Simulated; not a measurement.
# Ta2Br8, PBE: a self-consistent calculation at fixed positions

Program: an electronic-structure code (development build), plane waves with its own PAW datasets. The cell is a crystal's, with a point defect. It was generated, and needn't be a real material.

## Input

Lengths are in Å, energies in eV and positions fractional. Keys for the starting density, mixing and convergence are left out.

```yaml
crystal:
  lattice:
    - [0.026834, 7.282935, -0.022104]
    - [6.37016, -3.617905, 0.019335]
    - [-0.584209, 3.659185, -6.554796]
  atoms:
    - { symbol: Ta, position: [0.212984, 0.235505, 0.818432] }
    - { symbol: Br, position: [0.803544, 0.780773, 0.154828] }
    - { symbol: Br, position: [0.291963, 0.778764, 0.192231] }
    - { symbol: Br, position: [0.72756, 0.227681, 0.797894] }
    - { symbol: Br, position: [0.244916, 0.729669, 0.701178] }
    - { symbol: Br, position: [0.251248, 0.252364, 0.274881] }
    - { symbol: Br, position: [0.718007, 0.263996, 0.287139] }
    - { symbol: Br, position: [0.735887, 0.741442, 0.717213] }
    - { symbol: Ta, position: [0.240331, 0.003988, 0.017605] }
    - { symbol: Br, position: [0.701519, 0.992952, 0.02126] }
kpoints:
  mp_grid: { grid: [3, 3, 3], shift: [0.5, 0.5, 0.0] }
magnetization:
  spin_polarized: false
scf:
  occupations: { method: gaussian, width: 0.0435 }
hamiltonian:
  pseudopotentials: { kind: paw }
  xc: pbe
basis:
  ecutwfc: 420
```

## Result

- Free energy: -42124.9127 eV per cell, -4212.4913 eV per atom (its zero depends on the PAW datasets)
- Energy extrapolated to zero smearing: -42124.9055 eV per cell
- Valence electrons: 82
- k-points at the start of the run: 14
- Spin: not polarised

Electrons near each atom are the smooth valence density's integral over a sphere (radii in Å: Ta 1.40, Br 1.40). The spheres may overlap, only waves up to 11 Å⁻¹ are summed, and the values aren't ionic charges.

| Atom | Electrons |
|---|---|
| Ta 1 | 10.72 |
| Br 2 | 6.10 |
| Br 3 | 6.18 |
| Br 4 | 6.02 |
| Br 5 | 6.05 |
| Br 6 | 6.28 |
| Br 7 | 6.06 |
| Br 8 | 6.02 |
| Ta 9 | 11.31 |
| Br 10 | 6.33 |

Long-wave Fourier components of the smooth valence density, as its integral over the cell times exp(-iG·r), in electrons:

| h k l | d, Å | Re | Im |
|---|---|---|---|
| 0 0 1 | 6.543 | 22.8 | 3.15 |
| 0 1 0 | 6.356 | 18.8 | -4.99 |
| 1 0 0 | 5.800 | -0.30 | -10.1 |
| 1 -1 1 | 5.791 | 0.17 | -0.33 |
| 1 0 1 | 5.617 | 3.14 | -4.55 |
| 1 -1 0 | 5.565 | 4.33 | -4.95 |
| 0 1 -1 | 4.785 | 13.3 | 0.46 |
| 0 1 1 | 4.362 | 17.4 | -3.73 |
| 1 -1 2 | 3.675 | -2.23 | -1.35 |
| 1 0 -1 | 3.664 | -1.49 | -7.40 |
| 2 -1 1 | 3.641 | -6.59 | -4.91 |
| 1 1 0 | 3.611 | -4.46 | -5.14 |
| 1 -2 1 | 3.594 | -3.41 | -3.97 |
| 1 0 2 | 3.527 | 2.43 | -0.65 |

This state isn't known to be the ground state.
